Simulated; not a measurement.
# Si2Ru2Sm2, PBE: a self-consistent calculation at fixed positions

Program: an electronic-structure code (development build), plane waves with its own PAW datasets. The cell is strained, with displaced atoms. It was generated, and needn't be a real material.

## Input

Lengths are in Å, energies in eV and positions fractional. Keys for the starting density, mixing and convergence are left out.

```yaml
crystal:
  lattice:
    - [4.183204, 0.001242, 0.001959]
    - [0.001242, 4.204087, -0.008518]
    - [0.003131, -0.013615, 6.666943]
  atoms:
    - { symbol: Si, position: [0.317381, 0.213558, 0.154722] }
    - { symbol: Si, position: [0.846168, 0.707208, 0.828619] }
    - { symbol: Ru, position: [0.7525, 0.25444, 0.987116] }
    - { symbol: Ru, position: [0.285841, 0.740493, 0.983834] }
    - { symbol: Sm, position: [0.238971, 0.272039, 0.660166] }
    - { symbol: Sm, position: [0.798457, 0.758223, 0.36151] }
kpoints:
  mp_grid: { grid: [4, 4, 3], shift: [0.5, 0.5, 0.0] }
magnetization:
  spin_polarized: true
scf:
  occupations: { method: fermi_dirac }
hamiltonian:
  pseudopotentials: { kind: paw }
  xc: pbe
basis:
  ecutwfc: 420
```

## Result

- Free energy: -29520.5903 eV per cell, -4920.0984 eV per atom (its zero depends on the PAW datasets)
- Energy extrapolated to zero smearing: -29520.3549 eV per cell
- Valence electrons: 72
- k-points at the start of the run: 24
- Spin: collinear
- Total spin moment of the cell: about 12.2 μB

Electrons near each atom are the smooth valence density's integral over a sphere (radii in Å: Si 1.40, Ru 1.40, Sm 1.40). The spheres may overlap, only waves up to 11 Å⁻¹ are summed, and the values aren't ionic charges. The spin moments are the program's own, from other spheres that don't overlap.

| Atom | Electrons | Spin moment, μB |
|---|---|---|
| Si 1 | 4.05 | -0.01 |
| Si 2 | 4.32 | -0.01 |
| Ru 3 | 15.61 | -0.05 |
| Ru 4 | 15.62 | -0.05 |
| Sm 5 | 13.90 | 5.53 |
| Sm 6 | 13.78 | 5.74 |

Long-wave Fourier components of the smooth valence density, as its integral over the cell times exp(-iG·r), in electrons:

| h k l | d, Å | Re | Im |
|---|---|---|---|
| 0 0 1 | 6.667 | 15.7 | 3.93 |
| 0 1 0 | 4.204 | -2.17 | 0.06 |
| 1 0 0 | 4.183 | 2.01 | -0.38 |
| 0 1 -1 | 3.563 | -13.8 | 1.09 |
| 0 1 1 | 3.550 | 12.6 | -3.76 |
| 1 0 1 | 3.545 | 9.07 | -1.25 |
| 1 0 -1 | 3.542 | -18.2 | -0.21 |
| 0 0 2 | 3.333 | 13.6 | 4.48 |
| 1 1 0 | 2.966 | 0.24 | 2.24 |
| 1 -1 0 | 2.964 | -0.51 | 0.52 |
| 1 1 -1 | 2.712 | 23.9 | -4.19 |
| 1 -1 1 | 2.712 | -28.6 | 1.14 |
| 1 1 1 | 2.708 | 27.2 | -3.08 |
| 1 -1 -1 | 2.705 | -22.6 | 3.11 |

This state isn't known to be the ground state. An open f shell has many self-consistent states, and a run often ends in a higher one.
